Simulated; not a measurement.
# PdCs2Cl6, r2SCAN with spin-orbit coupling: a self-consistent calculation at fixed positions

Program: an electronic-structure code (development build), plane waves with its own PAW datasets. The cell is a known structure type with other elements put in, then strained and with its atoms displaced. It was generated, and needn't be a real material.

## Input

Lengths are in Å, energies in eV and positions fractional. Keys for the starting density, mixing and convergence are left out.

```yaml
crystal:
  lattice:
    - [0.043555, 5.142216, 5.181527]
    - [5.135138, -0.048669, 5.273751]
    - [5.117589, 5.216891, -0.03112]
  atoms:
    - { symbol: Pd, position: [0.004387, 0.026264, 0.97233] }
    - { symbol: Cs, position: [0.247038, 0.232545, 0.225002] }
    - { symbol: Cs, position: [0.732539, 0.761763, 0.743635] }
    - { symbol: Cl, position: [0.76161, 0.260057, 0.239666] }
    - { symbol: Cl, position: [0.229479, 0.75933, 0.252177] }
    - { symbol: Cl, position: [0.212758, 0.759568, 0.775943] }
    - { symbol: Cl, position: [0.749249, 0.267053, 0.754173] }
    - { symbol: Cl, position: [0.251048, 0.179179, 0.78129] }
    - { symbol: Cl, position: [0.745264, 0.737389, 0.280771] }
kpoints:
  mp_grid: { grid: [3, 3, 3], shift: [0.5, 0.0, 0.5] }
magnetization:
  noncollinear: true
  spin_orbit: true
scf:
  occupations: { method: fermi_dirac, width: 0.0305 }
hamiltonian:
  pseudopotentials: { kind: paw_fr }
  xc: r2scan
basis:
  ecutwfc: 500
```

## Result

- Free energy: -24834.9509 eV per cell, -2759.4390 eV per atom (its zero depends on the PAW datasets)
- Energy extrapolated to zero smearing: -24834.9509 eV per cell
- Valence electrons: 78
- k-points at the start of the run: 14
- Spin: spinor wavefunctions, with every site's spin moment under 0.01 μB

Electrons near each atom are the smooth valence density's integral over a sphere (radii in Å: Pd 1.40, Cs 1.40, Cl 1.28). The spheres may overlap, only waves up to 11 Å⁻¹ are summed, and the values aren't ionic charges.

| Atom | Electrons |
|---|---|
| Pd 1 | 17.16 |
| Cs 2 | 6.68 |
| Cs 3 | 6.69 |
| Cl 4 | 6.11 |
| Cl 5 | 6.09 |
| Cl 6 | 6.15 |
| Cl 7 | 6.12 |
| Cl 8 | 6.34 |
| Cl 9 | 6.10 |

Long-wave Fourier components of the smooth valence density, as the integral over the cell of the density times exp(-iG·r), in electrons:

| h k l | d, Å | Re | Im |
|---|---|---|---|
| 0 1 0 | 6.044 | 18.5 | -1.84 |
| 0 0 1 | 6.017 | 17.7 | 2.53 |
| 1 1 1 | 5.972 | 16.9 | -0.36 |
| 1 0 0 | 5.904 | 17.4 | -0.16 |
| 1 1 0 | 5.242 | 14.5 | -6.91 |
| 1 0 1 | 5.203 | 14.2 | -1.93 |
| 0 1 1 | 5.104 | 14.3 | -0.41 |
| 0 1 -1 | 3.737 | 12.8 | -8.60 |
| 1 2 1 | 3.679 | 12.8 | -3.80 |
| 1 1 2 | 3.653 | 11.8 | 4.47 |
| 2 1 1 | 3.650 | 12.2 | 0.74 |
| 1 0 -1 | 3.635 | 12.5 | -5.09 |
| 1 -1 0 | 3.634 | 12.0 | -2.48 |
| 1 2 0 | 3.181 | 6.09 | -5.57 |

This state isn't known to be the ground state.
